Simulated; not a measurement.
# CuO2Ca2Br2, PBE: a self-consistent calculation at fixed positions

Program: an electronic-structure code (development build), plane waves with its own PAW datasets. The cell is strained, with displaced atoms. It was generated, and needn't be a real material.

## Input

Lengths are in Å, energies in eV and positions fractional. Keys for the starting density, mixing and convergence are left out.

```yaml
crystal:
  lattice:
    - [0.10131, 3.976851, 0.065974]
    - [3.813882, 0.10131, -0.058527]
    - [2.087971, 1.892116, -8.917377]
  atoms:
    - { symbol: Cu, position: [0.010185, 0.01629, 0.99052] }
    - { symbol: O, position: [0.492076, 0.015313, 0.994053] }
    - { symbol: O, position: [0.999427, 0.502943, 0.001988] }
    - { symbol: Ca, position: [0.410746, 0.416708, 0.189046] }
    - { symbol: Ca, position: [0.582601, 0.587688, 0.821875] }
    - { symbol: Br, position: [0.18299, 0.156057, 0.669787] }
    - { symbol: Br, position: [0.826542, 0.838768, 0.336139] }
kpoints:
  mp_grid: { grid: [5, 5, 2], shift: [0.0, 0.5, 0.5] }
magnetization:
  spin_polarized: false
scf:
  occupations: { method: fermi_dirac }
  lower_state_search: "off"
hamiltonian:
  pseudopotentials: { kind: paw }
  xc: pbe
basis:
  ecutwfc: 420
```

## Result

- Free energy: -16968.2402 eV per cell, -2424.0343 eV per atom (its zero depends on the PAW datasets)
- Energy extrapolated to zero smearing: -16968.2255 eV per cell
- Valence electrons: 65
- k-points at the start of the run: 25
- Spin: not polarised

Electrons near each atom are the smooth valence density's integral over a sphere (radii in Å: Cu 1.40, O 0.95, Ca 1.40, Br 1.40). The spheres may overlap, only waves up to 11 Å⁻¹ are summed, and the values aren't ionic charges.

| Atom | Electrons |
|---|---|
| Cu 1 | 19.20 |
| O 2 | 5.66 |
| O 3 | 5.67 |
| Ca 4 | 8.40 |
| Ca 5 | 8.49 |
| Br 6 | 6.13 |
| Br 7 | 6.13 |

Long-wave Fourier components of the smooth valence density, as its integral over the cell times exp(-iG·r), in electrons:

| h k l | d, Å | Re | Im |
|---|---|---|---|
| 0 0 1 | 8.914 | 31.0 | 1.12 |
| 0 0 2 | 4.457 | 12.7 | 3.08 |
| 1 0 0 | 3.905 | 8.01 | -1.60 |
| 1 0 1 | 3.848 | 9.65 | -0.66 |
| 0 1 1 | 3.749 | 8.66 | -0.31 |
| 0 1 0 | 3.701 | 8.67 | -1.76 |
| 1 0 -1 | 3.355 | 9.43 | -1.66 |
| 0 1 2 | 3.253 | 10.6 | 0.29 |
| 1 0 2 | 3.251 | 10.6 | 0.45 |
| 0 1 -1 | 3.162 | 9.54 | -3.17 |
| 0 0 3 | 2.971 | 18.1 | 3.68 |
| 1 1 1 | 2.824 | 21.0 | -1.80 |
| 1 0 -2 | 2.699 | 25.8 | -1.37 |
| 1 1 0 | 2.693 | 7.74 | -1.97 |

This state isn't known to be the ground state.
